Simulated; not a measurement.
# BaBP2O8, a composed functional: a self-consistent calculation at fixed positions

Program: an electronic-structure code (development build), plane waves with its own PAW datasets. The cell is a known structure type with other elements put in, then strained and with its atoms displaced. It was generated, and needn't be a real material.

## Input

Lengths are in Å, energies in eV and positions fractional. Keys for the starting density, mixing and convergence are left out.

```yaml
crystal:
  lattice:
    - [3.93476, 2.502824, -0.005101]
    - [3.92924, -2.494181, 0.011241]
    - [0.595091, 0.025173, -7.522113]
  atoms:
    - { symbol: Ba, position: [0.99019, 0.002434, 0.999518] }
    - { symbol: B, position: [0.997783, 0.998114, 0.502207] }
    - { symbol: P, position: [0.624735, 0.650773, 0.699807] }
    - { symbol: P, position: [0.372432, 0.373306, 0.293235] }
    - { symbol: O, position: [0.768648, 0.284947, 0.690267] }
    - { symbol: O, position: [0.708359, 0.235055, 0.313981] }
    - { symbol: O, position: [0.237409, 0.713836, 0.306371] }
    - { symbol: O, position: [0.277996, 0.754256, 0.69302] }
    - { symbol: O, position: [0.756964, 0.762128, 0.560964] }
    - { symbol: O, position: [0.242572, 0.249673, 0.441588] }
    - { symbol: O, position: [0.680952, 0.68535, 0.886963] }
    - { symbol: O, position: [0.303696, 0.315248, 0.116789] }
kpoints:
  mp_grid: { grid: [4, 4, 3], shift: [0.0, 0.0, 0.5] }
magnetization:
  spin_polarized: false
scf:
  occupations: { method: fermi_dirac }
  lower_state_search: "off"
hamiltonian:
  pseudopotentials: { kind: paw }
  xc: { exchange: rpbe, correlation: pbe }
basis:
  ecutwfc: 420
```

## Result

- Free energy: -12186.8725 eV per cell, -1015.5727 eV per atom (its zero depends on the PAW datasets)
- Energy extrapolated to zero smearing: -12186.7723 eV per cell
- Valence electrons: 71
- k-points at the start of the run: 26
- Spin: not polarised

Electrons near each atom are the smooth valence density's integral over a sphere (radii in Å: Ba 1.40, B 1.15, P 1.39, O 0.95). The spheres may overlap, only waves up to 11 Å⁻¹ are summed, and the values aren't ionic charges.

| Atom | Electrons |
|---|---|
| Ba 1 | 7.40 |
| B 2 | 2.07 |
| P 3 | 11.42 |
| P 4 | 11.98 |
| O 5 | 5.85 |
| O 6 | 5.99 |
| O 7 | 5.97 |
| O 8 | 5.92 |
| O 9 | 6.07 |
| O 10 | 5.94 |
| O 11 | 5.93 |
| O 12 | 5.97 |

Long-wave Fourier components of the smooth valence density, as its integral over the cell times exp(-iG·r), in electrons:

| h k l | d, Å | Re | Im |
|---|---|---|---|
| 0 0 1 | 7.522 | -7.11 | 0.04 |
| 1 0 0 | 4.217 | -1.34 | 0.00 |
| 0 1 0 | 4.211 | -1.75 | 0.17 |
| 1 1 0 | 3.920 | 8.16 | 0.96 |
| 0 0 2 | 3.761 | -3.71 | -0.17 |
| 1 0 1 | 3.755 | -11.7 | 0.24 |
| 0 1 1 | 3.733 | -11.8 | 0.42 |
| 0 1 -1 | 3.618 | 14.4 | -0.02 |
| 1 0 -1 | 3.606 | 14.4 | -0.40 |
| 1 1 1 | 3.593 | 14.4 | -0.44 |
| 1 1 -1 | 3.370 | -12.8 | -0.74 |
| 1 0 2 | 2.876 | 5.11 | 0.06 |
| 0 1 2 | 2.857 | 5.76 | -0.42 |
| 1 1 2 | 2.826 | -13.4 | 0.34 |

This state isn't known to be the ground state.
